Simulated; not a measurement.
# Co4Ge8Ni4, a composed functional: a self-consistent calculation at fixed positions

Program: an electronic-structure code (development build), plane waves with its own PAW datasets. The cell is a known structure type with other elements put in, at an estimated volume. It was generated, and needn't be a real material.

## Input

Lengths are in Å, energies in eV and positions fractional. Keys for the starting density, mixing and convergence are left out.

```yaml
crystal:
  lattice:
    - [0.0, 7.828685, 0.0]
    - [3.820547, 0.0, 0.0]
    - [1.910273, 3.914342, -7.309094]
  atoms:
    - { symbol: Co, position: [0.70395, 0.20395, 0.5921] }
    - { symbol: Co, position: [0.29605, 0.79605, 0.4079] }
    - { symbol: Co, position: [0.26022, 0.0, 0.0] }
    - { symbol: Co, position: [0.73978, 0.0, 0.0] }
    - { symbol: Ge, position: [0.35258, 0.19582, 0.60836] }
    - { symbol: Ge, position: [0.03906, 0.19582, 0.60836] }
    - { symbol: Ge, position: [0.64742, 0.80418, 0.39164] }
    - { symbol: Ge, position: [0.96094, 0.80418, 0.39164] }
    - { symbol: Ge, position: [0.92037, 0.42037, 0.15926] }
    - { symbol: Ge, position: [0.07963, 0.57963, 0.84074] }
    - { symbol: Ge, position: [0.57696, 0.57696, 0.84608] }
    - { symbol: Ge, position: [0.42304, 0.42304, 0.15392] }
    - { symbol: Ni, position: [0.60116, 0.35219, 0.29562] }
    - { symbol: Ni, position: [0.10322, 0.35219, 0.29562] }
    - { symbol: Ni, position: [0.39884, 0.64781, 0.70438] }
    - { symbol: Ni, position: [0.89678, 0.64781, 0.70438] }
kpoints:
  mp_grid: { grid: [3, 5, 3], shift: [0.0, 0.5, 0.5] }
magnetization:
  spin_polarized: false
scf:
  occupations: { method: fermi_dirac }
  lower_state_search: "off"
hamiltonian:
  pseudopotentials: { kind: paw }
  xc:
    exchange: { pbe: { weight: 1.0, kappa: 1.088, mu: 0.2784 } }
    correlation: pbe
basis:
  ecutwfc: 420
```

## Result

- Free energy: -78679.0187 eV per cell, -4917.4387 eV per atom (its zero depends on the PAW datasets)
- Energy extrapolated to zero smearing: -78678.7937 eV per cell
- Valence electrons: 252
- k-points at the start of the run: 16
- Spin: not polarised

Electrons near each atom are the smooth valence density's integral over a sphere (radii in Å: Co 1.39, Ge 1.40, Ni 1.38). The spheres may overlap, only waves up to 11 Å⁻¹ are summed, and the values aren't ionic charges.

| Atom | Electrons |
|---|---|
| Co 1 | 16.51 |
| Co 2 | 16.51 |
| Co 3 | 16.10 |
| Co 4 | 16.10 |
| Ge 5 | 13.52 |
| Ge 6 | 13.52 |
| Ge 7 | 13.52 |
| Ge 8 | 13.52 |
| Ge 9 | 13.35 |
| Ge 10 | 13.35 |
| Ge 11 | 13.38 |
| Ge 12 | 13.38 |
| Ni 13 | 18.52 |
| Ni 14 | 18.52 |
| Ni 15 | 18.52 |
| Ni 16 | 18.52 |

Long-wave Fourier components of the smooth valence density, as its integral over the cell times exp(-iG·r), in electrons:

| h k l | d, Å | Re | Im |
|---|---|---|---|
| 0 0 1 | 7.309 | -25.6 | 0.00 |
| 1 0 0 | 6.901 | -2.17 | 0.00 |
| 1 0 1 | 6.901 | -2.17 | 0.00 |
| 1 0 2 | 4.137 | -1.86 | 0.00 |
| 1 0 -1 | 4.137 | -1.86 | 0.00 |
| 2 0 1 | 3.914 | -33.4 | 0.00 |
| 0 1 0 | 3.696 | -23.6 | 0.00 |
| 0 1 1 | 3.696 | -23.6 | 0.00 |
| 0 0 2 | 3.655 | -18.9 | 0.00 |
| 2 0 0 | 3.451 | 2.72 | 0.00 |
| 2 0 2 | 3.451 | 2.72 | 0.00 |
| 1 1 1 | 3.433 | -5.29 | 0.00 |
| 1 -1 0 | 3.433 | -5.29 | 0.00 |
| 1 1 0 | 3.108 | 3.39 | 0.00 |

This state isn't known to be the ground state.
